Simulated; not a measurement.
# Os2C2Mn, HSE06: a self-consistent calculation at fixed positions

Program: an electronic-structure code (development build), plane waves with its own PAW datasets. The cell is a known structure type with other elements put in, then strained and with its atoms displaced. It was generated, and needn't be a real material.

## Input

Lengths are in Å, energies in eV and positions fractional. Keys for the starting density, mixing and convergence are left out.

```yaml
crystal:
  lattice:
    - [3.302816, -0.110553, 0.036225]
    - [-1.74715, 2.837433, -0.067123]
    - [0.062398, -0.097483, 5.9673]
  atoms:
    - { symbol: Os, position: [0.353365, 0.689765, 0.377156] }
    - { symbol: Os, position: [0.704551, 0.362577, 0.606136] }
    - { symbol: C, position: [0.36119, 0.699648, 0.725084] }
    - { symbol: C, position: [0.687354, 0.375467, 0.286517] }
    - { symbol: Mn, position: [0.049324, 0.052169, 0.005088] }
kpoints:
  mp_grid: { grid: [4, 4, 2], shift: [0, 0, 0] }
magnetization:
  spin_polarized: false
scf:
  occupations: { method: fermi_dirac }
hamiltonian:
  pseudopotentials: { kind: paw }
  xc: hse06
basis:
  ecutwfc: 420
```

## Result

The hybrid ran on the mesh above. Its free energy and density were then corrected to a 6×6×3 mesh, by adding the change that a PBE run showed between the two meshes.

- Free energy: -27161.3492 eV per cell, -5432.2698 eV per atom (its zero depends on the PAW datasets)
- Valence electrons: 55
- k-points at the start of the run: 20
- Spin: not polarised

Electrons near each atom are the smooth valence density's integral over a sphere (radii in Å: Os 1.40, C 1.06, Mn 1.40). The spheres may overlap, only waves up to 11 Å⁻¹ are summed, and the values aren't ionic charges.

| Atom | Electrons |
|---|---|
| Os 1 | 16.48 |
| Os 2 | 16.46 |
| C 3 | 4.17 |
| C 4 | 4.47 |
| Mn 5 | 14.19 |

Long-wave Fourier components of the smooth valence density, as its integral over the cell times exp(-iG·r), in electrons:

| h k l | d, Å | Re | Im |
|---|---|---|---|
| 0 0 1 | 5.964 | -8.34 | -1.48 |
| 0 0 2 | 2.982 | 8.52 | -0.12 |
| 1 -1 0 | 2.922 | -1.34 | 0.18 |
| 0 1 0 | 2.776 | -1.41 | -1.25 |
| 1 0 0 | 2.754 | -0.17 | -1.32 |
| 1 -1 1 | 2.661 | 21.7 | 0.26 |
| 1 -1 -1 | 2.589 | 10.8 | 1.07 |
| 0 1 -1 | 2.549 | 9.85 | -2.88 |
| 1 0 1 | 2.501 | 8.45 | -3.28 |
| 1 0 -1 | 2.501 | 19.4 | -5.41 |
| 0 1 1 | 2.486 | 19.8 | -4.00 |
| 1 -1 2 | 2.124 | -0.26 | -1.23 |
| 0 1 -2 | 2.066 | 16.0 | -4.30 |
| 1 -1 -2 | 2.052 | 15.9 | -0.31 |

This state isn't known to be the ground state.
